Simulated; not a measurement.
# C4H4, HSE06: a self-consistent calculation at fixed positions

Program: an electronic-structure code (development build), plane waves with its own PAW datasets. The system is an isolated atom, molecule or cluster in a periodic box.

## Input

Lengths are in Å, energies in eV and positions fractional. Keys for the starting density, mixing and convergence are left out.

```yaml
crystal:
  lattice:
    - [12.03261, 0.0, 0.0]
    - [0.0, 13.403577, 0.0]
    - [0.0, 0.0, 16.508246]
  atoms:
    - { symbol: C, position: [0.523218747, 0.504807265, 0.380937884] }
    - { symbol: C, position: [0.507432491, 0.500437037, 0.458644109] }
    - { symbol: C, position: [0.496953773, 0.501632269, 0.541512658] }
    - { symbol: C, position: [0.488114958, 0.505246567, 0.617491287] }
    - { symbol: H, position: [0.520753542, 0.571520609, 0.348279716] }
    - { symbol: H, position: [0.526554978, 0.434177065, 0.345086898] }
    - { symbol: H, position: [0.481905775, 0.425019349, 0.654913102] }
    - { symbol: H, position: [0.473445022, 0.574980651, 0.650466232] }
kpoints:
  mp_grid: { grid: [1, 1, 1], shift: [0, 0, 0] }
magnetization:
  spin_polarized: false
scf:
  occupations: { method: fermi_dirac, width: 0.0162 }
hamiltonian:
  pseudopotentials: { kind: paw }
  xc: hse06
basis:
  ecutwfc: 420
```

## Result

- Free energy: -1063.8371 eV per cell, -132.9796 eV per atom (its zero depends on the PAW datasets)
- Valence electrons: 20
- k-points at the start of the run: 1
- Spin: not polarised

Electrons near each atom are the smooth valence density's integral over a sphere (radii in Å: C 1.06, H 0.66). The spheres may overlap, only waves up to 11 Å⁻¹ are summed, and the values aren't ionic charges.

| Atom | Electrons |
|---|---|
| C 1 | 4.64 |
| C 2 | 4.48 |
| C 3 | 4.57 |
| C 4 | 4.56 |
| H 5 | 0.92 |
| H 6 | 0.83 |
| H 7 | 0.70 |
| H 8 | 0.85 |

Long-wave Fourier components of the smooth valence density, as its integral over the cell times exp(-iG·r), in electrons:

| h k l | d, Å | Re | Im |
|---|---|---|---|
| 0 0 1 | 16.508 | -15.7 | -0.03 |
| 0 1 0 | 13.404 | -19.1 | 0.32 |
| 1 0 0 | 12.033 | -19.2 | 0.41 |
| 0 1 1 | 10.406 | 15.1 | -0.20 |
| 0 1 -1 | 10.406 | 15.0 | -0.31 |
| 1 0 1 | 9.724 | 16.1 | -0.31 |
| 1 0 -1 | 9.724 | 14.0 | -0.32 |
| 1 1 0 | 8.954 | 18.3 | -0.71 |
| 1 -1 0 | 8.954 | 18.3 | -0.09 |
| 0 0 2 | 8.254 | 5.98 | 0.01 |
| 1 1 1 | 7.871 | -15.4 | 0.55 |
| 1 1 -1 | 7.871 | -13.4 | 0.56 |
| 1 -1 1 | 7.871 | -15.4 | 0.01 |
| 1 -1 -1 | 7.871 | -13.5 | 0.11 |

This state isn't known to be the ground state.
